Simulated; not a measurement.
# AlAg2ScMg2C2O6, a composed functional: a self-consistent calculation at fixed positions

Program: an electronic-structure code (development build), plane waves with its own PAW datasets. The cell is a stack of two films. It was generated, and needn't be a real material.

## Input

Lengths are in Å, energies in eV and positions fractional. Keys for the starting density, mixing and convergence are left out.

```yaml
crystal:
  lattice:
    - [6.90179, 0.091542, -0.021869]
    - [-0.061134, -4.771428, 0.080157]
    - [-0.018323, -0.100564, 5.710579]
  atoms:
    - { symbol: Al, position: [0.678723, 0.887395, 0.188315] }
    - { symbol: Ag, position: [0.930315, 0.397085, 0.188811] }
    - { symbol: Ag, position: [0.428435, 0.394453, 0.193056] }
    - { symbol: Sc, position: [0.182846, 0.887827, 0.190305] }
    - { symbol: Mg, position: [0.281513, 0.470186, 0.687078] }
    - { symbol: Mg, position: [0.781647, 0.456261, 0.677167] }
    - { symbol: C, position: [0.030003, 0.951992, 0.682137] }
    - { symbol: C, position: [0.529576, 0.948121, 0.684399] }
    - { symbol: O, position: [0.925711, 0.812446, 0.827277] }
    - { symbol: O, position: [0.026989, 0.240896, 0.685444] }
    - { symbol: O, position: [0.141758, 0.821821, 0.540612] }
    - { symbol: O, position: [0.645501, 0.103819, 0.550151] }
    - { symbol: O, position: [0.533413, 0.689736, 0.688976] }
    - { symbol: O, position: [0.424436, 0.105961, 0.815083] }
kpoints:
  mp_grid: { grid: [3, 4, 3], shift: [0.0, 0.5, 0.0] }
magnetization:
  spin_polarized: false
scf:
  occupations: { method: cold, width: 0.0486 }
  lower_state_search: "off"
hamiltonian:
  pseudopotentials: { kind: paw }
  xc: { exchange: { slater: 0.32, rpw86: 0.68 }, correlation: lyp }
basis:
  ecutwfc: 420
```

## Result

- Free energy: -25514.5571 eV per cell, -1822.4684 eV per atom (its zero depends on the PAW datasets)
- Energy extrapolated to zero smearing: -25514.5561 eV per cell
- Valence electrons: 116
- k-points at the start of the run: 18
- Spin: not polarised

Electrons near each atom are the smooth valence density's integral over a sphere (radii in Å: Al 1.40, Ag 1.40, Sc 1.40, Mg 1.40, C 1.06, O 0.95). The spheres may overlap, only waves up to 11 Å⁻¹ are summed, and the values aren't ionic charges.

| Atom | Electrons |
|---|---|
| Al 1 | 1.80 |
| Ag 2 | 18.08 |
| Ag 3 | 18.08 |
| Sc 4 | 9.55 |
| Mg 5 | 9.35 |
| Mg 6 | 9.33 |
| C 7 | 5.66 |
| C 8 | 5.99 |
| O 9 | 5.98 |
| O 10 | 5.88 |
| O 11 | 5.99 |
| O 12 | 5.94 |
| O 13 | 6.08 |
| O 14 | 5.91 |

Long-wave Fourier components of the smooth valence density, as its integral over the cell times exp(-iG·r), in electrons:

| h k l | d, Å | Re | Im |
|---|---|---|---|
| 1 0 0 | 6.900 | 3.25 | -6.68 |
| 0 0 1 | 5.708 | -3.67 | 3.29 |
| 0 1 0 | 4.768 | -17.3 | -12.4 |
| 1 0 -1 | 4.410 | 7.43 | 0.37 |
| 1 0 1 | 4.386 | -4.83 | -5.37 |
| 1 -1 0 | 3.971 | -3.85 | -7.85 |
| 1 1 0 | 3.876 | 5.89 | -0.47 |
| 0 1 1 | 3.723 | -15.1 | 7.92 |
| 0 1 -1 | 3.599 | 5.99 | -15.3 |
| 2 0 0 | 3.450 | 15.3 | 14.8 |
| 1 -1 -1 | 3.309 | 11.6 | -8.99 |
| 1 1 1 | 3.244 | -5.45 | -7.53 |
| 1 -1 1 | 3.212 | -1.31 | -1.28 |
| 1 1 -1 | 3.170 | -4.57 | 7.12 |

This state isn't known to be the ground state.
